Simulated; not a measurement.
# RbHgN3O6, PBE: a self-consistent calculation at fixed positions

Program: an electronic-structure code (development build), plane waves with its own PAW datasets. The cell is disordered. It was generated, and needn't be a real material.

## Input

Lengths are in Å, energies in eV and positions fractional. Keys for the starting density, mixing and convergence are left out.

```yaml
crystal:
  lattice:
    - [5.333151, 0.603897, -0.329254]
    - [0.09632, 5.521688, 0.725374]
    - [-0.049142, -0.60824, 6.001435]
  atoms:
    - { symbol: Rb, position: [0.78699, 0.380849, 0.774441] }
    - { symbol: Hg, position: [0.342186, 0.129491, 0.102448] }
    - { symbol: "N", position: [0.503771, 0.912458, 0.757559] }
    - { symbol: "N", position: [0.719084, 0.304513, 0.272319] }
    - { symbol: "N", position: [0.840512, 0.878049, 0.547713] }
    - { symbol: O, position: [0.285017, 0.329949, 0.4699] }
    - { symbol: O, position: [0.179752, 0.006318, 0.555914] }
    - { symbol: O, position: [0.966798, 0.991909, 0.258062] }
    - { symbol: O, position: [0.537565, 0.79034, 0.357264] }
    - { symbol: O, position: [0.242467, 0.660428, 0.681676] }
    - { symbol: O, position: [0.193442, 0.675177, 0.341527] }
kpoints:
  mp_grid: { grid: [4, 3, 3], shift: [0.5, 0.5, 0.5] }
magnetization:
  spin_polarized: false
scf:
  occupations: { method: methfessel_paxton, width: 0.0119 }
  lower_state_search: "off"
hamiltonian:
  pseudopotentials: { kind: paw }
  xc: pbe
basis:
  ecutwfc: 420
```

## Result

- Free energy: -21600.2080 eV per cell, -1963.6553 eV per atom (its zero depends on the PAW datasets)
- Energy extrapolated to zero smearing: -21600.2081 eV per cell
- Valence electrons: 80
- k-points at the start of the run: 18
- Spin: not polarised

Electrons near each atom are the smooth valence density's integral over a sphere (radii in Å: Rb 1.40, Hg 1.40, N 1.02, O 0.95). The spheres may overlap, only waves up to 11 Å⁻¹ are summed, and the values aren't ionic charges.

| Atom | Electrons |
|---|---|
| Rb 1 | 7.46 |
| Hg 2 | 18.32 |
| N 3 | 4.13 |
| N 4 | 4.12 |
| N 5 | 4.09 |
| O 6 | 5.19 |
| O 7 | 5.18 |
| O 8 | 5.23 |
| O 9 | 5.20 |
| O 10 | 5.16 |
| O 11 | 5.13 |

Long-wave Fourier components of the smooth valence density, as its integral over the cell times exp(-iG·r), in electrons:

| h k l | d, Å | Re | Im |
|---|---|---|---|
| 0 0 1 | 6.008 | -9.29 | -10.8 |
| 0 1 0 | 5.525 | 16.2 | -5.90 |
| 1 0 0 | 5.319 | -7.36 | -17.7 |
| 1 0 -1 | 4.161 | -0.58 | -2.59 |
| 0 1 1 | 4.149 | -1.62 | -23.4 |
| 1 1 0 | 4.092 | -4.35 | -4.26 |
| 0 1 -1 | 3.989 | 10.4 | -4.69 |
| 1 0 1 | 3.825 | -14.1 | 2.25 |
| 1 -1 0 | 3.616 | -1.07 | -10.2 |
| 1 1 -1 | 3.440 | -14.2 | -8.50 |
| 1 1 1 | 3.327 | -7.33 | -2.06 |
| 1 -1 -1 | 3.219 | 1.45 | -3.77 |
| 0 0 2 | 3.004 | -6.67 | -7.29 |
| 1 -1 1 | 2.990 | -7.59 | -20.2 |

This state isn't known to be the ground state.
